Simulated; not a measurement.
# Sb2Te2I2, PBE: a self-consistent calculation at fixed positions

Program: an electronic-structure code (development build), plane waves with its own PAW datasets. The cell matches entry 1008205 of the Crystallography Open Database, at 1.039 times its volume per atom.

## Input

Lengths are in Å, energies in eV and positions fractional. Keys for the starting density, mixing and convergence are left out.

```yaml
crystal:
  lattice:
    - [7.666821, 0.0, 0.0]
    - [0.414353, 6.041394, 3.981723]
    - [-1.193229, -1.028711, 3.981723]
  atoms:
    - { symbol: Sb, position: [0.75337, 0.51507, 0.61913] }
    - { symbol: Sb, position: [0.24663, 0.48493, 0.38087] }
    - { symbol: Te, position: [0.09445, 0.25352, 0.92048] }
    - { symbol: Te, position: [0.90555, 0.74648, 0.07952] }
    - { symbol: I, position: [0.63647, 0.20036, 0.21804] }
    - { symbol: I, position: [0.36353, 0.79964, 0.78196] }
kpoints:
  mp_grid: { grid: [3, 3, 5], shift: [0.0, 0.5, 0.0] }
magnetization:
  spin_polarized: false
scf:
  occupations: { method: fermi_dirac }
  lower_state_search: "off"
hamiltonian:
  pseudopotentials: { kind: paw }
  xc: pbe
basis:
  ecutwfc: 420
```

## Result

- Free energy: -41956.0646 eV per cell, -6992.6774 eV per atom (its zero depends on the PAW datasets)
- Energy extrapolated to zero smearing: -41956.0636 eV per cell
- Valence electrons: 96
- k-points at the start of the run: 23
- Spin: not polarised

Electrons near each atom are the smooth valence density's integral over a sphere (radii in Å: Sb 1.40, Te 1.40, I 1.40). The spheres may overlap, only waves up to 11 Å⁻¹ are summed, and the values aren't ionic charges.

| Atom | Electrons |
|---|---|
| Sb 1 | 12.88 |
| Sb 2 | 12.88 |
| Te 3 | 14.04 |
| Te 4 | 14.04 |
| I 5 | 15.04 |
| I 6 | 15.04 |

Long-wave Fourier components of the smooth valence density, as the integral over the cell of the density times exp(-iG·r), in electrons:

| h k l | d, Å | Re | Im |
|---|---|---|---|
| 1 0 0 | 7.278 | 4.22 | 0.00 |
| 0 1 0 | 6.845 | -17.5 | 0.00 |
| 1 1 0 | 5.413 | -3.30 | 0.00 |
| 1 -1 0 | 4.647 | -9.54 | 0.00 |
| 1 0 -1 | 3.982 | 3.13 | 0.00 |
| 0 1 1 | 3.982 | 3.13 | 0.00 |
| 0 0 1 | 3.891 | 9.33 | 0.00 |
| 1 -1 -1 | 3.888 | 9.32 | 0.00 |
| 2 0 0 | 3.639 | -15.4 | 0.00 |
| 2 1 0 | 3.437 | -22.5 | 0.00 |
| 0 2 0 | 3.423 | -19.9 | 0.00 |
| 1 2 0 | 3.296 | 9.09 | 0.00 |
| 1 1 1 | 3.199 | 31.8 | 0.00 |
| 2 0 -1 | 3.197 | 31.8 | 0.00 |

This state isn't known to be the ground state.
